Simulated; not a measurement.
# YCo2, PBE: a self-consistent calculation at fixed positions

Program: an electronic-structure code (development build), plane waves with its own PAW datasets. The cell is a known structure type with other elements put in, then strained and with its atoms displaced. It was generated, and needn't be a real material.

## Input

Lengths are in Å, energies in eV and positions fractional. Keys for the starting density, mixing and convergence are left out.

```yaml
crystal:
  lattice:
    - [0.010631, 3.937858, 0.001158]
    - [3.936154, 0.010631, -0.005951]
    - [1.980625, 1.972837, -4.773286]
  atoms:
    - { symbol: "Y", position: [0.103932, 0.064646, 0.960791] }
    - { symbol: Co, position: [0.793737, 0.188652, 0.526863] }
    - { symbol: Co, position: [0.177422, 0.694484, 0.516443] }
kpoints:
  mp_grid: { grid: [5, 5, 4], shift: [0.0, 0.5, 0.5] }
magnetization:
  spin_polarized: false
scf:
  occupations: { method: fermi_dirac }
  lower_state_search: "off"
hamiltonian:
  pseudopotentials: { kind: paw }
  xc: pbe
basis:
  ecutwfc: 420
```

## Result

- Free energy: -14098.5608 eV per cell, -4699.5203 eV per atom (its zero depends on the PAW datasets)
- Energy extrapolated to zero smearing: -14098.4379 eV per cell
- Valence electrons: 45
- k-points at the start of the run: 50
- Spin: not polarised

Electrons near each atom are the smooth valence density's integral over a sphere (radii in Å: Y 1.40, Co 1.39). The spheres may overlap, only waves up to 11 Å⁻¹ are summed, and the values aren't ionic charges.

| Atom | Electrons |
|---|---|
| Y 1 | 8.79 |
| Co 2 | 16.33 |
| Co 3 | 16.32 |

Long-wave Fourier components of the smooth valence density, as its integral over the cell times exp(-iG·r), in electrons:

| h k l | d, Å | Re | Im |
|---|---|---|---|
| 0 0 1 | 4.771 | -22.1 | 6.02 |
| 0 1 1 | 3.643 | 6.64 | -0.89 |
| 1 0 0 | 3.641 | 14.8 | -2.93 |
| 1 0 1 | 3.639 | -4.89 | -1.97 |
| 0 1 0 | 3.635 | 6.24 | -2.33 |
| 1 1 1 | 2.791 | -17.9 | -10.6 |
| 1 -1 0 | 2.776 | -16.8 | 4.91 |
| 0 1 2 | 2.478 | 3.00 | 0.30 |
| 1 0 -1 | 2.475 | -4.64 | -4.82 |
| 1 0 2 | 2.474 | 13.2 | -2.33 |
| 0 1 -1 | 2.470 | 2.20 | -2.98 |
| 1 1 2 | 2.411 | 23.2 | 1.50 |
| 1 1 0 | 2.408 | 20.5 | 5.72 |
| 1 -1 -1 | 2.402 | 24.0 | -4.69 |

This state isn't known to be the ground state.
